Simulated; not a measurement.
# Lu2Fe4O8, PBE +U: a self-consistent calculation at fixed positions

Program: an electronic-structure code (development build), plane waves with its own PAW datasets. The cell matches entry 9007824 of the Crystallography Open Database, at 1.013 times its volume per atom.

## Input

Lengths are in Å, energies in eV and positions fractional. Keys for the starting density, mixing and convergence are left out.

```yaml
crystal:
  lattice:
    - [1.72780213, 0.99755138, 8.46341825]
    - [-3.45560427, 1.99510276, 16.9268365]
    - [0.0, -1.99509271, 8.46341825]
  atoms:
    - { symbol: Lu, position: [0.0, 0.0, 0.0] }
    - { symbol: Lu, position: [0.0, 0.5, 0.0] }
    - { symbol: Fe, position: [0.21518, 0.10759, 0.21518] }
    - { symbol: Fe, position: [0.21518, 0.60759, 0.21518] }
    - { symbol: Fe, position: [0.78482, 0.39241, 0.78482] }
    - { symbol: Fe, position: [0.78482, 0.89241, 0.78482] }
    - { symbol: O, position: [0.1281, 0.06405, 0.1281] }
    - { symbol: O, position: [0.1281, 0.56405, 0.1281] }
    - { symbol: O, position: [0.8719, 0.43595, 0.8719] }
    - { symbol: O, position: [0.8719, 0.93595, 0.8719] }
    - { symbol: O, position: [0.2926, 0.1463, 0.2926] }
    - { symbol: O, position: [0.2926, 0.6463, 0.2926] }
    - { symbol: O, position: [0.7074, 0.3537, 0.7074] }
    - { symbol: O, position: [0.7074, 0.8537, 0.7074] }
kpoints:
  mp_grid: { grid: [6, 3, 6], shift: [0.5, 0.5, 0.5] }
magnetization:
  spin_polarized: true
scf:
  occupations: { method: fermi_dirac, width: 0.0187 }
hamiltonian:
  pseudopotentials: { kind: paw }
  xc: pbe
  hubbard:
    projectors: all-electron-ortho-atomic
    sites: [{ species: Fe, l: d, u_eff: 4.13 }]
basis:
  ecutwfc: 420
```

## Result

- Free energy: -51927.9172 eV per cell, -3709.1369 eV per atom (its zero depends on the PAW datasets)
- Energy extrapolated to zero smearing: -51927.9172 eV per cell
- Valence electrons: 162
- k-points at the start of the run: 54 (the crystal's symmetry wasn't imposed)
- Spin: collinear
- Total spin moment of the cell: about 0.0 μB

Electrons near each atom are the smooth valence density's integral over a sphere (radii in Å: Lu 1.40, Fe 1.40, O 0.95). The spheres may overlap, only waves up to 11 Å⁻¹ are summed, and the values aren't ionic charges. The spin moments are the program's own, from other spheres that don't overlap.

| Atom | Electrons | Spin moment, μB |
|---|---|---|
| Lu 1 | 23.09 | 0.00 |
| Lu 2 | 23.09 | 0.00 |
| Fe 3 | 15.73 | 3.24 |
| Fe 4 | 15.53 | -3.78 |
| Fe 5 | 15.73 | -3.24 |
| Fe 6 | 15.53 | 3.78 |
| O 7 | 5.71 | 0.19 |
| O 8 | 5.70 | 0.01 |
| O 9 | 5.71 | -0.19 |
| O 10 | 5.70 | -0.01 |
| O 11 | 5.76 | 0.04 |
| O 12 | 5.76 | -0.10 |
| O 13 | 5.76 | -0.04 |
| O 14 | 5.76 | 0.10 |

Long-wave Fourier components of the smooth valence density, as its integral over the cell times exp(-iG·r), in electrons:

| h k l | d, Å | Re | Im |
|---|---|---|---|
| 1 2 1 | 8.463 | 9.53 | 0.00 |
| 0 1 0 | 5.944 | 0.00 | -0.20 |
| 1 1 1 | 5.157 | 0.00 | 0.14 |
| 1 3 1 | 4.617 | 0.00 | 0.33 |
| 2 4 2 | 4.232 | 30.3 | 0.00 |
| 2 3 2 | 3.655 | 0.00 | -0.23 |
| 1 1 0 | 3.386 | 0.00 | -0.24 |
| 0 1 1 | 3.386 | 0.00 | -0.24 |
| 2 5 2 | 3.271 | 0.00 | -0.24 |
| 0 0 1 | 2.972 | 51.7 | 0.00 |
| 0 2 0 | 2.972 | 51.7 | 0.00 |
| 1 0 0 | 2.972 | 51.7 | 0.00 |
| 2 3 1 | 2.947 | 0.00 | 0.02 |
| 1 3 2 | 2.947 | 0.00 | 0.02 |

This state isn't known to be the ground state.
